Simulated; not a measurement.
# Al8ZrMn4, r2SCAN: a self-consistent calculation at fixed positions

Program: an electronic-structure code (development build), plane waves with its own PAW datasets. The cell is a known structure type with other elements put in, at an estimated volume. It was generated, and needn't be a real material.

## Input

Lengths are in Å, energies in eV and positions fractional. Keys for the starting density, mixing and convergence are left out.

```yaml
crystal:
  lattice:
    - [0.0, 0.0, 4.93606055]
    - [4.30150834, -4.30150834, 2.46803077]
    - [4.30150834, 4.30150834, -2.46803077]
  atoms:
    - { symbol: Al, position: [0.5, 0.785, 0.785] }
    - { symbol: Al, position: [0.285, 0.215, 0.785] }
    - { symbol: Al, position: [0.5, 0.215, 0.215] }
    - { symbol: Al, position: [0.715, 0.785, 0.215] }
    - { symbol: Al, position: [0.0, 0.344, 0.344] }
    - { symbol: Al, position: [0.344, 0.656, 0.344] }
    - { symbol: Al, position: [0.0, 0.656, 0.656] }
    - { symbol: Al, position: [0.656, 0.344, 0.656] }
    - { symbol: Zr, position: [0.0, 0.0, 0.0] }
    - { symbol: Mn, position: [0.5, 0.0, 0.5] }
    - { symbol: Mn, position: [0.5, 0.5, 0.0] }
    - { symbol: Mn, position: [0.0, 0.0, 0.5] }
    - { symbol: Mn, position: [0.0, 0.5, 0.0] }
kpoints:
  mp_grid: { grid: [4, 3, 3], shift: [0.5, 0.0, 0.0] }
magnetization:
  spin_polarized: false
scf:
  occupations: { method: fermi_dirac, width: 0.1261 }
  lower_state_search: "off"
hamiltonian:
  pseudopotentials: { kind: paw }
  xc: r2scan
basis:
  ecutwfc: 500
```

## Result

- Free energy: -24137.6101 eV per cell, -1856.7392 eV per atom (its zero depends on the PAW datasets)
- Energy extrapolated to zero smearing: -24137.4140 eV per cell
- Valence electrons: 96
- k-points at the start of the run: 12
- Spin: not polarised

Electrons near each atom are the smooth valence density's integral over a sphere (radii in Å: Al 1.40, Zr 1.40, Mn 1.40). The spheres may overlap, only waves up to 11 Å⁻¹ are summed, and the values aren't ionic charges.

| Atom | Electrons |
|---|---|
| Al 1 | 2.59 |
| Al 2 | 2.59 |
| Al 3 | 2.59 |
| Al 4 | 2.59 |
| Al 5 | 2.37 |
| Al 6 | 2.37 |
| Al 7 | 2.37 |
| Al 8 | 2.37 |
| Zr 9 | 9.92 |
| Mn 10 | 15.02 |
| Mn 11 | 15.02 |
| Mn 12 | 15.02 |
| Mn 13 | 15.02 |

Long-wave Fourier components of the smooth valence density, as its integral over the cell times exp(-iG·r), in electrons:

| h k l | d, Å | Re | Im |
|---|---|---|---|
| 0 0 1 | 6.083 | 7.11 | 0.00 |
| 0 1 0 | 6.083 | 7.11 | 0.00 |
| 0 1 1 | 4.301 | -39.7 | 0.00 |
| 0 1 -1 | 4.301 | -39.7 | 0.00 |
| 1 0 -1 | 4.281 | 6.03 | 0.00 |
| 1 1 0 | 4.281 | 6.03 | 0.00 |
| 1 0 0 | 4.281 | 6.03 | 0.00 |
| 1 1 -1 | 4.281 | 6.03 | 0.00 |
| 0 0 2 | 3.042 | 45.2 | 0.00 |
| 0 2 0 | 3.042 | 45.2 | 0.00 |
| 1 0 -2 | 3.034 | 5.68 | 0.00 |
| 1 1 1 | 3.034 | 5.68 | 0.00 |
| 1 1 -2 | 3.034 | 5.68 | 0.00 |
| 1 2 0 | 3.034 | 5.68 | 0.00 |

This state isn't known to be the ground state.
